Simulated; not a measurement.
# MnRh2Sn, a composed functional: a self-consistent calculation at fixed positions

Program: an electronic-structure code (development build), plane waves with its own PAW datasets. The cell matches entry 1522970 of the Crystallography Open Database, at 1.003 times its volume per atom.

## Input

Lengths are in Å, energies in eV and positions fractional. Keys for the starting density, mixing and convergence are left out.

```yaml
crystal:
  lattice:
    - [0.0, 3.12896, 3.12896]
    - [3.12896, 0.0, 3.12896]
    - [3.12896, 3.12896, 0.0]
  atoms:
    - { symbol: Mn, position: [0.0, 0.0, 0.0] }
    - { symbol: Rh, position: [0.25, 0.25, 0.25] }
    - { symbol: Rh, position: [0.75, 0.75, 0.75] }
    - { symbol: Sn, position: [0.5, 0.5, 0.5] }
kpoints:
  mp_grid: { grid: [3, 3, 3], shift: [0, 0, 0] }
magnetization:
  spin_polarized: false
scf:
  occupations: { method: cold, width: 0.0103 }
hamiltonian:
  pseudopotentials: { kind: paw }
  xc: { preset: r2scan0, exx: 0.101 }
basis:
  ecutwfc: 500
```

## Result

The hybrid ran on the mesh above. Its free energy and density were then corrected to a 5×5×5 mesh, by adding the change that an r2SCAN run showed between the two meshes.

- Free energy: -22769.9002 eV per cell, -5692.4751 eV per atom (its zero depends on the PAW datasets)
- Valence electrons: 63
- k-points at the start of the run: 4
- Spin: not polarised

Electrons near each atom are the smooth valence density's integral over a sphere (radii in Å: Mn 1.40, Rh 1.40, Sn 1.40). The spheres may overlap, only waves up to 11 Å⁻¹ are summed, and the values aren't ionic charges.

| Atom | Electrons |
|---|---|
| Mn 1 | 14.39 |
| Rh 2 | 16.38 |
| Rh 3 | 16.38 |
| Sn 4 | 12.48 |

Long-wave Fourier components of the smooth valence density, as its integral over the cell times exp(-iG·r), in electrons:

| h k l | d, Å | Re | Im |
|---|---|---|---|
| 0 0 1 | 3.613 | 2.11 | 0.00 |
| 0 1 0 | 3.613 | 2.11 | 0.00 |
| 1 0 0 | 3.613 | 2.11 | 0.00 |
| 1 1 1 | 3.613 | 2.11 | 0.00 |
| 0 1 1 | 3.129 | -3.15 | 0.00 |
| 1 0 1 | 3.129 | -3.15 | 0.00 |
| 1 1 0 | 3.129 | -3.15 | 0.00 |
| 0 1 -1 | 2.212 | 29.6 | 0.00 |
| 1 0 -1 | 2.212 | 29.6 | 0.00 |
| 1 1 2 | 2.212 | 29.6 | 0.00 |
| 1 -1 0 | 2.212 | 29.6 | 0.00 |
| 1 2 1 | 2.212 | 29.6 | 0.00 |
| 2 1 1 | 2.212 | 29.6 | 0.00 |
| 0 1 2 | 1.887 | 2.23 | 0.00 |

This state isn't known to be the ground state.
